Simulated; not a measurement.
# Sb2B6V2, a composed functional: a self-consistent calculation at fixed positions

Program: an electronic-structure code (development build), plane waves with its own PAW datasets. The cell is a known structure type with other elements put in, then strained and with its atoms displaced. It was generated, and needn't be a real material.

## Input

Lengths are in Å, energies in eV and positions fractional. Keys for the starting density, mixing and convergence are left out.

```yaml
crystal:
  lattice:
    - [3.321394, 0.040223, 0.078983]
    - [1.544592, -9.610958, -0.21239]
    - [-0.077424, -0.085539, -3.367056]
  atoms:
    - { symbol: Sb, position: [0.207713, 0.58637, 0.734815] }
    - { symbol: Sb, position: [0.801016, 0.404955, 0.248855] }
    - { symbol: B, position: [0.642603, 0.698488, 0.736395] }
    - { symbol: B, position: [0.342369, 0.307238, 0.253965] }
    - { symbol: V, position: [0.933124, 0.142329, 0.761761] }
    - { symbol: V, position: [0.062151, 0.856522, 0.237051] }
    - { symbol: B, position: [0.320483, 0.343983, 0.727475] }
    - { symbol: B, position: [0.682171, 0.654897, 0.253628] }
    - { symbol: B, position: [0.517918, 0.944673, 0.767118] }
    - { symbol: B, position: [0.467351, 0.049806, 0.253836] }
kpoints:
  mp_grid: { grid: [6, 2, 5], shift: [0.5, 0.0, 0.5] }
magnetization:
  spin_polarized: false
scf:
  occupations: { method: cold, width: 0.0316 }
  lower_state_search: "off"
hamiltonian:
  pseudopotentials: { kind: paw }
  xc: { exchange: r2scan, correlation: pbesol }
basis:
  ecutwfc: 500
```

## Result

- Free energy: -19786.1062 eV per cell, -1978.6106 eV per atom (its zero depends on the PAW datasets)
- Energy extrapolated to zero smearing: -19786.1062 eV per cell
- Valence electrons: 74
- k-points at the start of the run: 30
- Spin: not polarised

Electrons near each atom are the smooth valence density's integral over a sphere (radii in Å: Sb 1.40, B 1.15, V 1.40). The spheres may overlap, only waves up to 11 Å⁻¹ are summed, and the values aren't ionic charges.

| Atom | Electrons |
|---|---|
| Sb 1 | 13.99 |
| Sb 2 | 14.12 |
| B 3 | 3.62 |
| B 4 | 3.83 |
| V 5 | 11.98 |
| V 6 | 12.01 |
| B 7 | 3.35 |
| B 8 | 3.27 |
| B 9 | 2.71 |
| B 10 | 2.70 |

Long-wave Fourier components of the smooth valence density, as its integral over the cell times exp(-iG·r), in electrons:

| h k l | d, Å | Re | Im |
|---|---|---|---|
| 0 1 0 | 9.620 | -7.96 | -0.48 |
| 0 2 0 | 4.810 | 3.57 | 0.75 |
| 0 0 1 | 3.361 | 0.28 | -0.10 |
| 1 0 0 | 3.282 | 15.4 | -0.16 |
| 1 1 0 | 3.258 | 14.2 | 0.06 |
| 0 1 1 | 3.224 | 3.98 | -0.44 |
| 0 3 0 | 3.207 | -5.73 | 0.00 |
| 0 1 -1 | 3.124 | -0.23 | -0.17 |
| 1 -1 0 | 2.974 | -5.71 | 0.86 |
| 1 2 0 | 2.920 | -6.79 | -0.44 |
| 0 2 1 | 2.823 | 28.2 | 1.64 |
| 0 2 -1 | 2.692 | -27.8 | 0.03 |
| 1 -2 0 | 2.541 | 3.57 | -1.28 |
| 1 3 0 | 2.486 | 2.73 | 0.41 |

This state isn't known to be the ground state.
